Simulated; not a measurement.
# KCd4P3, PBE: a self-consistent calculation at fixed positions

Program: an electronic-structure code (development build), plane waves with its own PAW datasets. The cell is strained, with displaced atoms. It was generated, and needn't be a real material.

## Input

Lengths are in Å, energies in eV and positions fractional. Keys for the starting density, mixing and convergence are left out.

```yaml
crystal:
  lattice:
    - [4.293302, 0.008508, -0.095952]
    - [-2.139283, 3.640785, 0.042513]
    - [-2.404137, 1.19367, 11.734269]
  atoms:
    - { symbol: K, position: [0.518561, 0.507101, 0.501734] }
    - { symbol: Cd, position: [0.081827, 0.923937, 0.270614] }
    - { symbol: Cd, position: [0.912112, 0.083641, 0.726435] }
    - { symbol: Cd, position: [0.299368, 0.699595, 0.901072] }
    - { symbol: Cd, position: [0.705352, 0.309679, 0.102425] }
    - { symbol: P, position: [0.21102, 0.750086, 0.683317] }
    - { symbol: P, position: [0.766466, 0.222746, 0.312194] }
    - { symbol: P, position: [0.997441, 0.993642, 0.000894] }
kpoints:
  mp_grid: { grid: [5, 5, 2], shift: [0.0, 0.5, 0.0] }
magnetization:
  spin_polarized: false
scf:
  occupations: { method: fermi_dirac }
  lower_state_search: "off"
hamiltonian:
  pseudopotentials: { kind: paw }
  xc: pbe
basis:
  ecutwfc: 420
```

## Result

- Free energy: -36823.9664 eV per cell, -4602.9958 eV per atom (its zero depends on the PAW datasets)
- Energy extrapolated to zero smearing: -36823.9653 eV per cell
- Valence electrons: 104
- k-points at the start of the run: 26
- Spin: not polarised

Electrons near each atom are the smooth valence density's integral over a sphere (radii in Å: K 1.40, Cd 1.40, P 1.39). The spheres may overlap, only waves up to 11 Å⁻¹ are summed, and the values aren't ionic charges.

| Atom | Electrons |
|---|---|
| K 1 | 7.87 |
| Cd 2 | 18.90 |
| Cd 3 | 18.89 |
| Cd 4 | 18.77 |
| Cd 5 | 18.81 |
| P 6 | 4.64 |
| P 7 | 4.67 |
| P 8 | 4.47 |

Long-wave Fourier components of the smooth valence density, as its integral over the cell times exp(-iG·r), in electrons:

| h k l | d, Å | Re | Im |
|---|---|---|---|
| 0 0 1 | 11.679 | 18.3 | -0.38 |
| 0 0 2 | 5.840 | -17.6 | -1.23 |
| 0 0 3 | 3.893 | 4.67 | 1.06 |
| 1 -1 -1 | 3.685 | 12.2 | 0.86 |
| 1 0 0 | 3.668 | 14.9 | 1.43 |
| 1 0 -1 | 3.653 | -9.16 | -0.65 |
| 0 1 0 | 3.627 | 13.3 | 0.09 |
| 1 -1 0 | 3.585 | -5.28 | -0.10 |
| 0 1 1 | 3.567 | -10.6 | 0.12 |
| 1 -1 -2 | 3.447 | 0.50 | -0.65 |
| 0 1 -1 | 3.369 | 2.79 | 0.63 |
| 1 0 1 | 3.364 | 3.17 | -1.12 |
| 1 0 -2 | 3.330 | -57.0 | 0.47 |
| 0 1 2 | 3.230 | -56.0 | 2.32 |

This state isn't known to be the ground state.
